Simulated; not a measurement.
# O6AsRb, r2SCAN: a self-consistent calculation at fixed positions

Program: an electronic-structure code (development build), plane waves with its own PAW datasets. The cell is a known structure type with other elements put in, at an estimated volume. It was generated, and needn't be a real material.

## Input

Lengths are in Å, energies in eV and positions fractional. Keys for the starting density, mixing and convergence are left out.

```yaml
crystal:
  lattice:
    - [3.545307, 2.046884, 2.325928]
    - [-3.545307, 2.046884, 2.325928]
    - [0.0, -4.093768, 2.325928]
  atoms:
    - { symbol: O, position: [0.265, 0.265, 0.926] }
    - { symbol: O, position: [0.926, 0.265, 0.265] }
    - { symbol: O, position: [0.265, 0.926, 0.265] }
    - { symbol: O, position: [0.074, 0.735, 0.735] }
    - { symbol: O, position: [0.735, 0.735, 0.074] }
    - { symbol: O, position: [0.735, 0.074, 0.735] }
    - { symbol: As, position: [0.0, 0.0, 0.0] }
    - { symbol: Rb, position: [0.5, 0.5, 0.5] }
kpoints:
  mp_grid: { grid: [4, 4, 4], shift: [0.5, 0.5, 0.5] }
magnetization:
  spin_polarized: false
scf:
  occupations: { method: fermi_dirac }
  lower_state_search: "off"
hamiltonian:
  pseudopotentials: { kind: paw }
  xc: r2scan
basis:
  ecutwfc: 500
```

## Result

- Free energy: -11536.7351 eV per cell, -1442.0919 eV per atom (its zero depends on the PAW datasets)
- Energy extrapolated to zero smearing: -11536.6163 eV per cell
- Valence electrons: 60
- k-points at the start of the run: 10
- Spin: not polarised

Electrons near each atom are the smooth valence density's integral over a sphere (radii in Å: O 0.95, As 1.40, Rb 1.40). The spheres may overlap, only waves up to 11 Å⁻¹ are summed, and the values aren't ionic charges.

| Atom | Electrons |
|---|---|
| O 1 | 5.50 |
| O 2 | 5.50 |
| O 3 | 5.50 |
| O 4 | 5.50 |
| O 5 | 5.50 |
| O 6 | 5.50 |
| As 7 | 17.65 |
| Rb 8 | 7.57 |

Long-wave Fourier components of the smooth valence density, as its integral over the cell times exp(-iG·r), in electrons:

| h k l | d, Å | Re | Im |
|---|---|---|---|
| 0 0 1 | 4.610 | 13.2 | 0.00 |
| 0 1 0 | 4.610 | 13.2 | 0.00 |
| 1 0 0 | 4.610 | 13.2 | 0.00 |
| 0 1 -1 | 3.545 | 15.2 | 0.00 |
| 1 0 -1 | 3.545 | 15.2 | 0.00 |
| 1 -1 0 | 3.545 | 15.2 | 0.00 |
| 0 1 1 | 3.034 | 11.9 | 0.00 |
| 1 0 1 | 3.034 | 11.9 | 0.00 |
| 1 1 0 | 3.034 | 11.9 | 0.00 |
| 1 1 -1 | 2.810 | 14.0 | 0.00 |
| 1 -1 1 | 2.810 | 14.0 | 0.00 |
| 1 -1 -1 | 2.810 | 14.0 | 0.00 |
| 1 1 1 | 2.326 | -14.7 | 0.00 |
| 0 0 2 | 2.305 | 1.35 | 0.00 |

This state isn't known to be the ground state.
